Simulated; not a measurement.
# S8Ho4Cu4, r2SCAN: a self-consistent calculation at fixed positions

Program: an electronic-structure code (development build), plane waves with its own PAW datasets. The cell is disordered. It was generated, and needn't be a real material.

## Input

Lengths are in Å, energies in eV and positions fractional. Keys for the starting density, mixing and convergence are left out.

```yaml
crystal:
  lattice:
    - [6.189395, 0.410334, -1.088349]
    - [-0.975572, 8.8076, 0.72815]
    - [0.686456, 0.114517, 6.49875]
  atoms:
    - { symbol: S, position: [0.676699, 0.595802, 0.516362] }
    - { symbol: S, position: [0.758291, 0.446446, 0.831662] }
    - { symbol: S, position: [0.339399, 0.848602, 0.692221] }
    - { symbol: S, position: [0.712439, 0.838133, 0.65401] }
    - { symbol: Ho, position: [0.816018, 0.169191, 0.600354] }
    - { symbol: Ho, position: [0.755936, 0.705908, 0.084616] }
    - { symbol: Ho, position: [0.271739, 0.83611, 0.140981] }
    - { symbol: Ho, position: [0.46735, 0.197768, 0.990504] }
    - { symbol: Cu, position: [0.414237, 0.409941, 0.337696] }
    - { symbol: Cu, position: [0.994351, 0.466876, 0.367477] }
    - { symbol: Cu, position: [0.991955, 0.263787, 0.067473] }
    - { symbol: Cu, position: [0.317861, 0.122154, 0.518306] }
    - { symbol: S, position: [0.023106, 0.682807, 0.731368] }
    - { symbol: S, position: [0.169259, 0.384787, 0.722647] }
    - { symbol: S, position: [0.36888, 0.595164, 0.855282] }
    - { symbol: S, position: [0.025516, 0.906155, 0.477762] }
kpoints:
  mp_grid: { grid: [3, 2, 3], shift: [0.5, 0.0, 0.5] }
magnetization:
  spin_polarized: false
scf:
  occupations: { method: fermi_dirac }
  lower_state_search: standard
hamiltonian:
  pseudopotentials: { kind: paw }
  xc: r2scan
basis:
  ecutwfc: 500
```

## Result

- Free energy: -79081.0746 eV per cell, -4942.5672 eV per atom (its zero depends on the PAW datasets)
- Energy extrapolated to zero smearing: -79080.2222 eV per cell
- Valence electrons: 208
- k-points at the start of the run: 10
- Spin: not polarised

Electrons near each atom are the smooth valence density's integral over a sphere (radii in Å: S 1.32, Ho 1.40, Cu 1.40). The spheres may overlap, only waves up to 11 Å⁻¹ are summed, and the values aren't ionic charges.

| Atom | Electrons |
|---|---|
| S 1 | 5.29 |
| S 2 | 5.28 |
| S 3 | 5.35 |
| S 4 | 5.39 |
| Ho 5 | 18.80 |
| Ho 6 | 18.86 |
| Ho 7 | 18.86 |
| Ho 8 | 18.81 |
| Cu 9 | 18.12 |
| Cu 10 | 18.22 |
| Cu 11 | 18.16 |
| Cu 12 | 18.21 |
| S 13 | 5.33 |
| S 14 | 5.27 |
| S 15 | 5.28 |
| S 16 | 5.38 |

Long-wave Fourier components of the smooth valence density, as the integral over the cell of the density times exp(-iG·r), in electrons:

| h k l | d, Å | Re | Im |
|---|---|---|---|
| 0 1 0 | 8.845 | -11.2 | -26.9 |
| 0 0 1 | 6.498 | -1.91 | -18.5 |
| 1 0 0 | 6.275 | 3.53 | -9.89 |
| 0 1 1 | 5.460 | 5.21 | 35.1 |
| 1 -1 0 | 5.248 | -4.96 | -13.9 |
| 0 1 -1 | 5.040 | -5.94 | -3.69 |
| 1 1 0 | 4.997 | -19.3 | -13.5 |
| 1 0 -1 | 4.663 | 7.90 | 8.00 |
| 0 2 0 | 4.423 | -34.8 | -2.93 |
| 1 0 1 | 4.379 | -22.7 | 1.94 |
| 1 -1 -1 | 4.303 | 4.60 | 3.26 |
| 1 1 -1 | 3.966 | 4.45 | -18.3 |
| 1 1 1 | 3.956 | -10.1 | -1.94 |
| 1 -1 1 | 3.893 | -8.32 | -8.44 |

This state isn't known to be the ground state. Spin polarisation was switched off, and a magnetic state may lie much lower.
